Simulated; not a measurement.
# Sn3Gd, PBE: a self-consistent calculation at fixed positions

Program: an electronic-structure code (development build), plane waves with its own PAW datasets. The cell matches entry 1523859 of the Crystallography Open Database, at 1.023 times its volume per atom.

## Input

Lengths are in Å, energies in eV and positions fractional. Keys for the starting density, mixing and convergence are left out.

```yaml
crystal:
  lattice:
    - [4.704868, 0.0, 0.0]
    - [0.0, 4.704868, 0.0]
    - [0.0, 0.0, 4.704868]
  atoms:
    - { symbol: Sn, position: [0.0, 0.5, 0.5] }
    - { symbol: Sn, position: [0.5, 0.0, 0.5] }
    - { symbol: Sn, position: [0.5, 0.5, 0.0] }
    - { symbol: Gd, position: [0.0, 0.0, 0.0] }
kpoints:
  mp_grid: { grid: [4, 4, 4], shift: [0.5, 0.5, 0.5] }
magnetization:
  spin_polarized: false
scf:
  occupations: { method: fermi_dirac, width: 0.0323 }
  lower_state_search: "off"
hamiltonian:
  pseudopotentials: { kind: paw }
  xc: pbe
basis:
  ecutwfc: 420
```

## Result

- Free energy: -27399.6829 eV per cell, -6849.9207 eV per atom (its zero depends on the PAW datasets)
- Energy extrapolated to zero smearing: -27399.6036 eV per cell
- Valence electrons: 60
- k-points at the start of the run: 4
- Spin: not polarised

Electrons near each atom are the smooth valence density's integral over a sphere (radii in Å: Sn 1.40, Gd 1.40). The spheres may overlap, only waves up to 11 Å⁻¹ are summed, and the values aren't ionic charges.

| Atom | Electrons |
|---|---|
| Sn 1 | 12.22 |
| Sn 2 | 12.22 |
| Sn 3 | 12.22 |
| Gd 4 | 15.88 |

Long-wave Fourier components of the smooth valence density, as its integral over the cell times exp(-iG·r), in electrons:

| h k l | d, Å | Re | Im |
|---|---|---|---|
| 0 0 1 | 4.705 | 3.12 | 0.00 |
| 0 1 0 | 4.705 | 3.12 | 0.00 |
| 1 0 0 | 4.705 | 3.12 | 0.00 |
| 0 1 1 | 3.327 | 2.51 | 0.00 |
| 0 1 -1 | 3.327 | 2.51 | 0.00 |
| 1 0 1 | 3.327 | 2.51 | 0.00 |
| 1 0 -1 | 3.327 | 2.51 | 0.00 |
| 1 1 0 | 3.327 | 2.51 | 0.00 |
| 1 -1 0 | 3.327 | 2.51 | 0.00 |
| 1 1 1 | 2.716 | 31.8 | 0.00 |
| 1 1 -1 | 2.716 | 31.8 | 0.00 |
| 1 -1 1 | 2.716 | 31.8 | 0.00 |
| 1 -1 -1 | 2.716 | 31.8 | 0.00 |
| 0 0 2 | 2.352 | 27.3 | 0.00 |

A later search on this cell and these settings reached a state 11 meV per atom lower, so the state above isn't the ground state.
